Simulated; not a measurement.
# Mo2S4, PBE: a self-consistent calculation at fixed positions

Program: an electronic-structure code (development build), plane waves with its own PAW datasets. The cell is a known structure type with other elements put in, then strained and with its atoms displaced. It was generated, and needn't be a real material.

## Input

Lengths are in Å, energies in eV and positions fractional. Keys for the starting density, mixing and convergence are left out.

```yaml
crystal:
  lattice:
    - [1.577044, 2.751322, -0.00219]
    - [-1.592073, 2.759999, -0.013266]
    - [0.043993, -0.035441, 12.422973]
  atoms:
    - { symbol: Mo, position: [0.33888, 0.393159, 0.262502] }
    - { symbol: Mo, position: [0.678014, 0.553512, 0.743371] }
    - { symbol: S, position: [0.341404, 0.363394, 0.638727] }
    - { symbol: S, position: [0.617476, 0.761074, 0.121921] }
    - { symbol: S, position: [0.282489, 0.34777, 0.883083] }
    - { symbol: S, position: [0.585585, 0.686816, 0.395421] }
kpoints:
  mp_grid: { grid: [7, 6, 2], shift: [0.5, 0.0, 0.5] }
magnetization:
  spin_polarized: false
scf:
  occupations: { method: gaussian, width: 0.1177 }
  lower_state_search: "off"
hamiltonian:
  pseudopotentials: { kind: paw }
  xc: pbe
basis:
  ecutwfc: 420
```

## Result

- Free energy: -13521.7162 eV per cell, -2253.6194 eV per atom (its zero depends on the PAW datasets)
- Energy extrapolated to zero smearing: -13521.7139 eV per cell
- Valence electrons: 52
- k-points at the start of the run: 42
- Spin: not polarised

Electrons near each atom are the smooth valence density's integral over a sphere (radii in Å: Mo 1.40, S 1.32). The spheres may overlap, only waves up to 11 Å⁻¹ are summed, and the values aren't ionic charges.

| Atom | Electrons |
|---|---|
| Mo 1 | 12.73 |
| Mo 2 | 13.36 |
| S 3 | 6.08 |
| S 4 | 5.28 |
| S 5 | 5.32 |
| S 6 | 5.43 |

Long-wave Fourier components of the smooth valence density, as its integral over the cell times exp(-iG·r), in electrons:

| h k l | d, Å | Re | Im |
|---|---|---|---|
| 0 0 1 | 12.423 | -1.45 | 0.78 |
| 0 0 2 | 6.211 | -22.6 | 0.77 |
| 0 0 3 | 4.141 | 3.56 | -1.60 |
| 0 0 4 | 3.106 | 5.02 | 1.51 |
| 1 1 0 | 2.756 | -3.99 | 0.00 |
| 0 1 0 | 2.754 | -15.6 | -1.31 |
| 1 0 0 | 2.741 | -11.9 | -1.02 |
| 0 1 -1 | 2.693 | 2.85 | 2.65 |
| 1 1 -1 | 2.693 | -10.1 | -1.17 |
| 1 1 1 | 2.687 | 7.05 | 1.56 |
| 0 1 1 | 2.683 | 0.07 | -2.69 |
| 1 0 1 | 2.678 | -6.27 | 1.54 |
| 1 0 -1 | 2.675 | 8.58 | -1.58 |
| 0 1 -2 | 2.526 | 9.69 | 3.26 |

This state isn't known to be the ground state.
